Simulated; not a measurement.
# Ge4N4C2, B3LYP: a self-consistent calculation at fixed positions

Program: an electronic-structure code (development build), plane waves with its own PAW datasets. The cell is a known structure type with other elements put in, at an estimated volume. It was generated, and needn't be a real material.

## Input

Lengths are in Å, energies in eV and positions fractional. Keys for the starting density, mixing and convergence are left out.

```yaml
crystal:
  lattice:
    - [4.683929, 2.890449, 0.0]
    - [4.683929, -2.890449, 0.0]
    - [0.0, 0.0, -5.133308]
  atoms:
    - { symbol: Ge, position: [0.321, 0.029, 0.648] }
    - { symbol: Ge, position: [0.679, 0.971, 0.148] }
    - { symbol: Ge, position: [0.971, 0.679, 0.648] }
    - { symbol: Ge, position: [0.029, 0.321, 0.148] }
    - { symbol: "N", position: [0.341, 0.063, 0.302] }
    - { symbol: "N", position: [0.659, 0.937, 0.802] }
    - { symbol: "N", position: [0.937, 0.659, 0.302] }
    - { symbol: "N", position: [0.063, 0.341, 0.802] }
    - { symbol: C, position: [0.265, 0.735, 0.77] }
    - { symbol: C, position: [0.735, 0.265, 0.27] }
kpoints:
  mp_grid: { grid: [2, 2, 2], shift: [0, 0, 0] }
magnetization:
  spin_polarized: false
scf:
  occupations: { method: fermi_dirac }
hamiltonian:
  pseudopotentials: { kind: paw }
  xc: b3lyp
basis:
  ecutwfc: 420
```

## Result

The hybrid ran on the mesh above. Its free energy and density were then corrected to a 4×4×4 mesh, by adding the change that a BLYP run showed between the two meshes.

- Free energy: -19252.4008 eV per cell, -1925.2401 eV per atom (its zero depends on the PAW datasets)
- Valence electrons: 84
- k-points at the start of the run: 6
- Spin: not polarised

Electrons near each atom are the smooth valence density's integral over a sphere (radii in Å: Ge 1.40, N 1.02, C 1.06). The spheres may overlap, only waves up to 11 Å⁻¹ are summed, and the values aren't ionic charges.

| Atom | Electrons |
|---|---|
| Ge 1 | 14.36 |
| Ge 2 | 14.36 |
| Ge 3 | 14.36 |
| Ge 4 | 14.36 |
| N 5 | 5.19 |
| N 6 | 5.19 |
| N 7 | 5.19 |
| N 8 | 5.19 |
| C 9 | 3.61 |
| C 10 | 3.61 |

Long-wave Fourier components of the smooth valence density, as its integral over the cell times exp(-iG·r), in electrons:

| h k l | d, Å | Re | Im |
|---|---|---|---|
| 0 1 0 | 4.920 | 15.6 | 0.00 |
| 1 0 0 | 4.920 | 15.6 | 0.00 |
| 1 1 0 | 4.684 | -34.9 | 0.00 |
| 0 1 1 | 3.552 | -13.9 | -9.32 |
| 0 1 -1 | 3.552 | 13.9 | -9.32 |
| 1 0 1 | 3.552 | 13.9 | 9.32 |
| 1 0 -1 | 3.552 | -13.9 | 9.32 |
| 1 -1 0 | 2.890 | -16.9 | 0.00 |
| 2 1 0 | 2.747 | -28.8 | 0.00 |
| 1 2 0 | 2.747 | -28.8 | 0.00 |
| 0 0 2 | 2.567 | -23.8 | -25.0 |
| 1 -1 1 | 2.519 | 14.9 | 24.6 |
| 1 -1 -1 | 2.519 | -14.9 | 24.6 |
| 0 2 0 | 2.460 | 3.14 | 0.00 |

This state isn't known to be the ground state.
